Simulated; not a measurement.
# NdRbO2, PBE: a self-consistent calculation at fixed positions

Program: an electronic-structure code (development build), plane waves with its own PAW datasets. The cell is strained, with displaced atoms. It was generated, and needn't be a real material.

## Input

Lengths are in Å, energies in eV and positions fractional. Keys for the starting density, mixing and convergence are left out.

```yaml
crystal:
  lattice:
    - [1.603553, 2.885057, 0.047727]
    - [-1.881252, 3.045387, -0.010932]
    - [0.197803, -1.938703, 6.532698]
  atoms:
    - { symbol: Nd, position: [0.487922, 0.494722, 0.499249] }
    - { symbol: Rb, position: [0.999242, 0.01039, 0.997039] }
    - { symbol: O, position: [0.21789, 0.237945, 0.656971] }
    - { symbol: O, position: [0.794408, 0.778663, 0.339395] }
kpoints:
  mp_grid: { grid: [6, 6, 3], shift: [0.5, 0.0, 0.5] }
magnetization:
  spin_polarized: false
scf:
  occupations: { method: fermi_dirac }
  lower_state_search: "off"
hamiltonian:
  pseudopotentials: { kind: paw }
  xc: pbe
basis:
  ecutwfc: 420
```

## Result

- Free energy: -11736.1312 eV per cell, -2934.0328 eV per atom (its zero depends on the PAW datasets)
- Energy extrapolated to zero smearing: -11735.8908 eV per cell
- Valence electrons: 35
- k-points at the start of the run: 54
- Spin: not polarised

Electrons near each atom are the smooth valence density's integral over a sphere (radii in Å: Nd 1.40, Rb 1.40, O 0.95). The spheres may overlap, only waves up to 11 Å⁻¹ are summed, and the values aren't ionic charges.

| Atom | Electrons |
|---|---|
| Nd 1 | 11.99 |
| Rb 2 | 7.53 |
| O 3 | 5.72 |
| O 4 | 5.71 |

Long-wave Fourier components of the smooth valence density, as its integral over the cell times exp(-iG·r), in electrons:

| h k l | d, Å | Re | Im |
|---|---|---|---|
| 0 0 1 | 6.542 | -10.6 | 0.01 |
| 0 0 2 | 3.271 | 7.90 | 0.15 |
| 0 1 0 | 3.074 | -1.34 | -0.56 |
| 0 1 -1 | 2.996 | 2.48 | 0.36 |
| 1 1 -1 | 2.916 | -0.50 | -1.16 |
| 1 0 0 | 2.863 | -0.15 | -0.53 |
| 1 1 0 | 2.841 | 1.79 | 1.18 |
| 1 0 -1 | 2.737 | 1.42 | 0.77 |
| 0 1 1 | 2.608 | 15.2 | -0.22 |
| 1 0 1 | 2.522 | 13.8 | 0.33 |
| 1 1 -2 | 2.516 | 13.9 | -0.46 |
| 0 1 -2 | 2.472 | 4.68 | -0.93 |
| 1 1 1 | 2.377 | 4.25 | -1.12 |
| 1 0 -2 | 2.284 | 3.94 | -0.71 |

This state isn't known to be the ground state.
